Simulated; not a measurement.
# Yb2P2O8, PBE: a self-consistent calculation at fixed positions

Program: an electronic-structure code (development build), plane waves with its own PAW datasets. The cell is a slab in vacuum. It was generated, and needn't be a real material.

## Input

Lengths are in Å, energies in eV and positions fractional. Keys for the starting density, mixing and convergence are left out.

```yaml
crystal:
  lattice:
    - [5.725742, 0.0, 0.0]
    - [-1.550033, 5.468745, 0.0]
    - [0.0, 0.0, 13.167401]
  atoms:
    - { symbol: Yb, position: [0.469878, 0.010978, 0.215753] }
    - { symbol: Yb, position: [0.089023, 0.409794, 0.131034] }
    - { symbol: P, position: [0.874705, 0.626203, 0.297185] }
    - { symbol: P, position: [0.696529, 0.798469, 0.041368] }
    - { symbol: O, position: [0.758648, 0.381555, 0.244453] }
    - { symbol: O, position: [0.864868, 0.635569, 0.047207] }
    - { symbol: O, position: [0.11963, 0.729956, 0.247798] }
    - { symbol: O, position: [0.220749, 0.25492, 0.27309] }
    - { symbol: O, position: [0.79794, 0.050888, 0.096407] }
    - { symbol: O, position: [0.334039, 0.160614, 0.072858] }
    - { symbol: O, position: [0.450007, 0.68914, 0.092511] }
    - { symbol: O, position: [0.697619, 0.778916, 0.292848] }
kpoints:
  mp_grid: { grid: [3, 4, 1], shift: [0.0, 0.5, 0.0] }
magnetization:
  spin_polarized: false
scf:
  occupations: { method: fermi_dirac }
  lower_state_search: "off"
hamiltonian:
  pseudopotentials: { kind: paw }
  xc: pbe
basis:
  ecutwfc: 420
```

## Result

- Free energy: -33643.1650 eV per cell, -2803.5971 eV per atom (its zero depends on the PAW datasets)
- Energy extrapolated to zero smearing: -33642.8612 eV per cell
- Valence electrons: 106
- k-points at the start of the run: 6
- Spin: not polarised

Electrons near each atom are the smooth valence density's integral over a sphere (radii in Å: Yb 1.40, P 1.39, O 0.95). The spheres may overlap, only waves up to 11 Å⁻¹ are summed, and the values aren't ionic charges.

| Atom | Electrons |
|---|---|
| Yb 1 | 22.01 |
| Yb 2 | 22.03 |
| P 3 | 8.55 |
| P 4 | 8.20 |
| O 5 | 5.88 |
| O 6 | 5.84 |
| O 7 | 5.92 |
| O 8 | 5.42 |
| O 9 | 5.83 |
| O 10 | 5.41 |
| O 11 | 5.87 |
| O 12 | 5.85 |

Long-wave Fourier components of the smooth valence density, as its integral over the cell times exp(-iG·r), in electrons:

| h k l | d, Å | Re | Im |
|---|---|---|---|
| 0 0 1 | 13.167 | 42.7 | -80.0 |
| 0 0 2 | 6.584 | -30.4 | -44.6 |
| 1 0 0 | 5.509 | -0.74 | -4.98 |
| 0 1 0 | 5.469 | 0.43 | -2.62 |
| 1 0 1 | 5.082 | -2.16 | -0.33 |
| 1 0 -1 | 5.082 | 10.3 | -7.32 |
| 0 1 1 | 5.051 | -8.41 | -7.04 |
| 0 1 -1 | 5.051 | -0.25 | -0.09 |
| 1 -1 0 | 4.551 | -19.5 | 8.71 |
| 0 0 3 | 4.389 | -15.2 | 2.59 |
| 1 -1 1 | 4.301 | -1.98 | 31.7 |
| 1 -1 -1 | 4.301 | -11.4 | -9.01 |
| 1 0 2 | 4.225 | -0.69 | 1.07 |
| 1 0 -2 | 4.225 | 20.1 | 9.57 |

This state isn't known to be the ground state.
